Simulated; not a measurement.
# Ta3N3, LDA: a self-consistent calculation at fixed positions

Program: an electronic-structure code (development build), plane waves with its own PAW datasets. The cell matches entry 1539256 of the Crystallography Open Database, at 1.012 times its volume per atom.

## Input

Lengths are in Å, energies in eV and positions fractional. Keys for the starting density, mixing and convergence are left out.

```yaml
crystal:
  lattice:
    - [2.603241, 4.508944, 0.0]
    - [-2.603241, 4.508944, 0.0]
    - [0.0, 0.0, 2.920048]
  atoms:
    - { symbol: Ta, position: [0.0, 0.0, 0.0] }
    - { symbol: "N", position: [0.5, 0.5, 0.0] }
    - { symbol: "N", position: [0.5, 0.0, 0.0] }
    - { symbol: "N", position: [0.0, 0.5, 0.0] }
    - { symbol: Ta, position: [0.3333, 0.3334, 0.5] }
    - { symbol: Ta, position: [0.6666, 0.6667, 0.5] }
kpoints:
  mp_grid: { grid: [4, 4, 6], shift: [0.0, 0.0, 0.0] }
magnetization:
  spin_polarized: false
scf:
  occupations: { method: fermi_dirac }
  lower_state_search: "off"
hamiltonian:
  pseudopotentials: { kind: paw }
  xc: lda
basis:
  ecutwfc: 420
```

## Result

- Free energy: -30174.9678 eV per cell, -5029.1613 eV per atom (its zero depends on the PAW datasets)
- Energy extrapolated to zero smearing: -30174.9468 eV per cell
- Valence electrons: 54
- k-points at the start of the run: 28
- Spin: not polarised

Electrons near each atom are the smooth valence density's integral over a sphere (radii in Å: Ta 1.40, N 1.02). The spheres may overlap, only waves up to 11 Å⁻¹ are summed, and the values aren't ionic charges.

| Atom | Electrons |
|---|---|
| Ta 1 | 11.02 |
| N 2 | 5.12 |
| N 3 | 5.12 |
| N 4 | 5.12 |
| Ta 5 | 11.92 |
| Ta 6 | 11.92 |

Long-wave Fourier components of the smooth valence density, as its integral over the cell times exp(-iG·r), in electrons:

| h k l | d, Å | Re | Im |
|---|---|---|---|
| 0 1 0 | 4.509 | -4.14 | 0.00 |
| 1 0 0 | 4.509 | -4.14 | 0.00 |
| 1 1 0 | 4.509 | -4.13 | 0.00 |
| 0 0 1 | 2.920 | 3.36 | 0.00 |
| 1 -1 0 | 2.603 | 13.5 | 0.01 |
| 1 2 0 | 2.603 | 13.5 | 0.00 |
| 2 1 0 | 2.603 | 13.5 | 0.00 |
| 0 1 1 | 2.451 | 6.92 | 0.00 |
| 0 1 -1 | 2.451 | 6.92 | 0.00 |
| 1 0 1 | 2.451 | 6.92 | 0.00 |
| 1 0 -1 | 2.451 | 6.92 | 0.00 |
| 1 1 1 | 2.451 | 6.92 | 0.00 |
| 1 1 -1 | 2.451 | 6.92 | 0.00 |
| 0 2 0 | 2.255 | 7.63 | 0.00 |

This state isn't known to be the ground state.
